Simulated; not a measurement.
# BiS, PBE: a self-consistent calculation at fixed positions

Program: an electronic-structure code (development build), plane waves with its own PAW datasets. The system is an isolated atom, molecule or cluster in a periodic box.

## Input

Lengths are in Å, energies in eV and positions fractional. Keys for the starting density, mixing and convergence are left out.

```yaml
crystal:
  lattice:
    - [12.987, 0.0, 0.0]
    - [0.0, 5.500263, 0.0]
    - [0.0, 0.0, 8.114344]
  atoms:
    - { symbol: Bi, position: [0.079274, 0.332942, 0.559752] }
    - { symbol: S, position: [0.819642, 0.316815, 0.444387] }
kpoints:
  mp_grid: { grid: [1, 1, 1], shift: [0.0, 0.0, 0.0] }
magnetization:
  spin_polarized: false
scf:
  occupations: { method: fermi_dirac }
  lower_state_search: "off"
hamiltonian:
  pseudopotentials: { kind: paw }
  xc: pbe
basis:
  ecutwfc: 420
```

## Result

- Free energy: -13293.1240 eV per cell, -6646.5620 eV per atom (its zero depends on the PAW datasets)
- Energy extrapolated to zero smearing: -13292.9809 eV per cell
- Valence electrons: 21
- k-points at the start of the run: 1
- Spin: not polarised

Electrons near each atom are the smooth valence density's integral over a sphere (radii in Å: Bi 1.40, S 1.32). The spheres may overlap, only waves up to 11 Å⁻¹ are summed, and the values aren't ionic charges.

| Atom | Electrons |
|---|---|
| Bi 1 | 12.57 |
| S 2 | 4.78 |

Long-wave Fourier components of the smooth valence density, as its integral over the cell times exp(-iG·r), in electrons:

| h k l | d, Å | Re | Im |
|---|---|---|---|
| 1 0 0 | 12.987 | 15.0 | -1.36 |
| 0 0 1 | 8.114 | -17.5 | 2.98 |
| 1 0 1 | 6.882 | -8.76 | 4.57 |
| 1 0 -1 | 6.882 | -16.3 | -2.10 |
| 2 0 0 | 6.494 | 3.66 | -6.55 |
| 0 1 0 | 5.500 | -7.89 | -14.7 |
| 2 0 1 | 5.070 | 1.57 | 8.89 |
| 2 0 -1 | 5.070 | -7.83 | 2.39 |
| 1 1 0 | 5.065 | -6.93 | -9.50 |
| 1 -1 0 | 5.065 | -4.77 | 11.7 |
| 0 1 1 | 4.553 | 8.84 | 11.0 |
| 0 1 -1 | 4.553 | 4.47 | 13.8 |
| 3 0 0 | 4.329 | -3.11 | -11.5 |
| 1 1 1 | 4.296 | 6.97 | 3.84 |

This state isn't known to be the ground state.
